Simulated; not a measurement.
# Ba2Na2O6B2, PBEsol with spin-orbit coupling: a self-consistent calculation at fixed positions

Program: an electronic-structure code (development build), plane waves with its own PAW datasets. The cell matches entry 2003991 of the Crystallography Open Database, at 1.041 times its volume per atom.

## Input

Lengths are in Å, energies in eV and positions fractional. Keys for the starting density, mixing and convergence are left out.

```yaml
crystal:
  lattice:
    - [4.844531, 2.815716, 0.0]
    - [4.844531, -2.815716, 0.0]
    - [0.963363, 0.0, -6.187217]
  atoms:
    - { symbol: Ba, position: [0.6666, 0.6666, 0.2564] }
    - { symbol: Ba, position: [0.3334, 0.3334, 0.7436] }
    - { symbol: Na, position: [0.0, 0.0, 0.0] }
    - { symbol: Na, position: [0.0, 0.0, 0.5] }
    - { symbol: O, position: [0.7977, 0.7977, 0.822] }
    - { symbol: O, position: [0.2023, 0.2023, 0.178] }
    - { symbol: O, position: [0.8153, 0.3893, 0.709] }
    - { symbol: O, position: [0.6107, 0.1847, 0.291] }
    - { symbol: O, position: [0.1847, 0.6107, 0.291] }
    - { symbol: O, position: [0.3893, 0.8153, 0.709] }
    - { symbol: B, position: [0.668, 0.668, 0.743] }
    - { symbol: B, position: [0.332, 0.332, 0.257] }
kpoints:
  mp_grid: { grid: [4, 4, 3], shift: [0.5, 0.5, 0.0] }
magnetization:
  noncollinear: true
  spin_orbit: true
scf:
  occupations: { method: gaussian, width: 0.0702 }
hamiltonian:
  pseudopotentials: { kind: paw_fr }
  xc: pbesol
basis:
  ecutwfc: 420
```

## Result

- Free energy: -18372.1681 eV per cell, -1531.0140 eV per atom (its zero depends on the PAW datasets)
- Energy extrapolated to zero smearing: -18372.1681 eV per cell
- Valence electrons: 80
- k-points at the start of the run: 16
- Spin: spinor wavefunctions, with every site's spin moment under 0.01 μB

Electrons near each atom are the smooth valence density's integral over a sphere (radii in Å: Ba 1.40, Na 1.40, O 0.95, B 1.15). The spheres may overlap, only waves up to 11 Å⁻¹ are summed, and the values aren't ionic charges.

| Atom | Electrons |
|---|---|
| Ba 1 | 7.37 |
| Ba 2 | 7.37 |
| Na 3 | 8.34 |
| Na 4 | 8.39 |
| O 5 | 5.78 |
| O 6 | 5.78 |
| O 7 | 5.81 |
| O 8 | 5.81 |
| O 9 | 5.81 |
| O 10 | 5.81 |
| B 11 | 5.14 |
| B 12 | 5.14 |

Long-wave Fourier components of the smooth valence density, as the integral over the cell of the density times exp(-iG·r), in electrons:

| h k l | d, Å | Re | Im |
|---|---|---|---|
| 0 0 1 | 6.187 | -1.66 | 0.00 |
| 0 1 0 | 4.854 | 6.47 | 0.00 |
| 1 0 0 | 4.854 | 6.47 | 0.00 |
| 1 1 0 | 4.787 | 4.29 | 0.00 |
| 1 1 1 | 4.104 | 2.75 | 0.00 |
| 0 1 1 | 3.972 | -3.02 | 0.00 |
| 1 0 1 | 3.972 | -3.02 | 0.00 |
| 0 1 -1 | 3.682 | 8.49 | 0.00 |
| 1 0 -1 | 3.682 | 8.49 | 0.00 |
| 1 1 -1 | 3.532 | -13.1 | 0.00 |
| 0 0 2 | 3.094 | -18.3 | 0.00 |
| 1 -1 0 | 2.816 | 14.1 | 0.00 |
| 1 1 2 | 2.802 | 5.36 | 0.00 |
| 1 2 0 | 2.776 | 15.4 | 0.00 |

This state isn't known to be the ground state.
